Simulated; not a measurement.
# Li4S2ScSnPt2, a composed functional: a self-consistent calculation at fixed positions

Program: an electronic-structure code (development build), plane waves with its own PAW datasets. The cell is a stack of two films. It was generated, and needn't be a real material.

## Input

Lengths are in Å, energies in eV and positions fractional. Keys for the starting density, mixing and convergence are left out.

```yaml
crystal:
  lattice:
    - [4.14176, 0.005808, 0.052125]
    - [2.06585, -3.918248, 0.012187]
    - [0.125199, 0.038485, 10.575444]
  atoms:
    - { symbol: Li, position: [0.498124, 0.418791, 0.216916] }
    - { symbol: Li, position: [0.82123, 0.682145, 0.489218] }
    - { symbol: Li, position: [0.793801, 0.724114, 0.083864] }
    - { symbol: Li, position: [0.140701, 0.065694, 0.371097] }
    - { symbol: S, position: [0.114859, 0.060193, 0.132494] }
    - { symbol: S, position: [0.476103, 0.344233, 0.409802] }
    - { symbol: Sc, position: [0.855246, 0.602665, 0.739672] }
    - { symbol: Sn, position: [0.586025, 0.209674, 0.945545] }
    - { symbol: Pt, position: [0.563152, 0.263582, 0.645544] }
    - { symbol: Pt, position: [0.254677, 0.906212, 0.851661] }
kpoints:
  mp_grid: { grid: [5, 5, 2], shift: [0.0, 0.0, 0.0] }
magnetization:
  spin_polarized: false
scf:
  occupations: { method: fermi_dirac }
  lower_state_search: "off"
hamiltonian:
  pseudopotentials: { kind: paw }
  xc:
    exchange: { pbe: { weight: 1.0, kappa: 0.539, mu: 0.1919 } }
    correlation: pbe
basis:
  ecutwfc: 420
```

## Result

- Free energy: -35668.5883 eV per cell, -3566.8588 eV per atom (its zero depends on the PAW datasets)
- Energy extrapolated to zero smearing: -35668.5438 eV per cell
- Valence electrons: 85
- k-points at the start of the run: 26
- Spin: not polarised

Electrons near each atom are the smooth valence density's integral over a sphere (radii in Å: Li 1.40, S 1.32, Sc 1.40, Sn 1.40, Pt 1.40). The spheres may overlap, only waves up to 11 Å⁻¹ are summed, and the values aren't ionic charges.

| Atom | Electrons |
|---|---|
| Li 1 | 3.12 |
| Li 2 | 2.71 |
| Li 3 | 2.90 |
| Li 4 | 2.88 |
| S 5 | 5.33 |
| S 6 | 5.41 |
| Sc 7 | 9.82 |
| Sn 8 | 12.43 |
| Pt 9 | 16.95 |
| Pt 10 | 17.14 |

Long-wave Fourier components of the smooth valence density, as its integral over the cell times exp(-iG·r), in electrons:

| h k l | d, Å | Re | Im |
|---|---|---|---|
| 0 0 1 | 10.573 | 8.91 | 28.7 |
| 0 0 2 | 5.286 | -5.56 | 5.17 |
| 0 1 0 | 3.921 | 6.64 | -13.3 |
| 0 1 -1 | 3.685 | 12.4 | 3.12 |
| 0 1 1 | 3.668 | 12.3 | 6.80 |
| 1 0 0 | 3.666 | -15.9 | 2.16 |
| 1 1 0 | 3.658 | 9.70 | 6.97 |
| 0 0 3 | 3.524 | 2.19 | 2.46 |
| 1 0 1 | 3.490 | -1.28 | -13.2 |
| 1 1 1 | 3.477 | 1.16 | -6.29 |
| 1 1 -1 | 3.438 | 5.48 | -8.12 |
| 1 0 -1 | 3.437 | 4.63 | 0.73 |
| 0 1 -2 | 3.160 | 12.3 | -16.9 |
| 0 1 2 | 3.139 | -4.47 | 3.87 |

This state isn't known to be the ground state.
